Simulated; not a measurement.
# RbH2P2, HSE06: a self-consistent calculation at fixed positions

Program: an electronic-structure code (development build), plane waves with its own PAW datasets. The cell is a known structure type with other elements put in, then strained and with its atoms displaced. It was generated, and needn't be a real material.

## Input

Lengths are in Å, energies in eV and positions fractional. Keys for the starting density, mixing and convergence are left out.

```yaml
crystal:
  lattice:
    - [0.003443, 3.711669, -0.009467]
    - [3.76204, 0.003443, 0.000253]
    - [1.882318, 1.873382, -6.233706]
  atoms:
    - { symbol: Rb, position: [0.009, 0.962354, 0.036952] }
    - { symbol: H, position: [0.752388, 0.223567, 0.498763] }
    - { symbol: H, position: [0.208913, 0.755264, 0.52439] }
    - { symbol: P, position: [0.39185, 0.317273, 0.275489] }
    - { symbol: P, position: [0.689497, 0.617044, 0.699389] }
kpoints:
  mp_grid: { grid: [3, 3, 2], shift: [0, 0, 0] }
magnetization:
  spin_polarized: false
scf:
  occupations: { method: gaussian, width: 0.0181 }
hamiltonian:
  pseudopotentials: { kind: paw }
  xc: hse06
basis:
  ecutwfc: 420
```

## Result

The hybrid ran on the mesh above. Its free energy and density were then corrected to a 5×5×3 mesh, by adding the change that a PBE run showed between the two meshes.

- Free energy: -4808.0547 eV per cell, -961.6109 eV per atom (its zero depends on the PAW datasets)
- Valence electrons: 21
- k-points at the start of the run: 10
- Spin: not polarised

Electrons near each atom are the smooth valence density's integral over a sphere (radii in Å: Rb 1.40, H 0.66, P 1.39). The spheres may overlap, only waves up to 11 Å⁻¹ are summed, and the values aren't ionic charges.

| Atom | Electrons |
|---|---|
| Rb 1 | 7.57 |
| H 2 | 0.45 |
| H 3 | 0.48 |
| P 4 | 4.02 |
| P 5 | 3.97 |

Long-wave Fourier components of the smooth valence density, as its integral over the cell times exp(-iG·r), in electrons:

| h k l | d, Å | Re | Im |
|---|---|---|---|
| 0 0 1 | 6.229 | 3.43 | -1.72 |
| 0 1 0 | 3.602 | 2.35 | 0.64 |
| 0 1 1 | 3.601 | 1.91 | -0.86 |
| 1 0 1 | 3.562 | 1.76 | -0.86 |
| 1 0 0 | 3.552 | 2.49 | 0.41 |
| 0 0 2 | 3.115 | 1.82 | -2.64 |
| 0 1 -1 | 2.788 | 5.88 | 1.97 |
| 0 1 2 | 2.788 | 6.17 | -0.01 |
| 1 0 2 | 2.774 | 5.60 | -2.07 |
| 1 0 -1 | 2.760 | 5.72 | -0.25 |
| 1 1 1 | 2.645 | 4.82 | -0.25 |
| 1 -1 0 | 2.640 | 4.34 | -2.14 |
| 1 1 2 | 2.437 | 3.59 | -0.80 |
| 1 -1 1 | 2.434 | 3.18 | -1.31 |

This state isn't known to be the ground state.
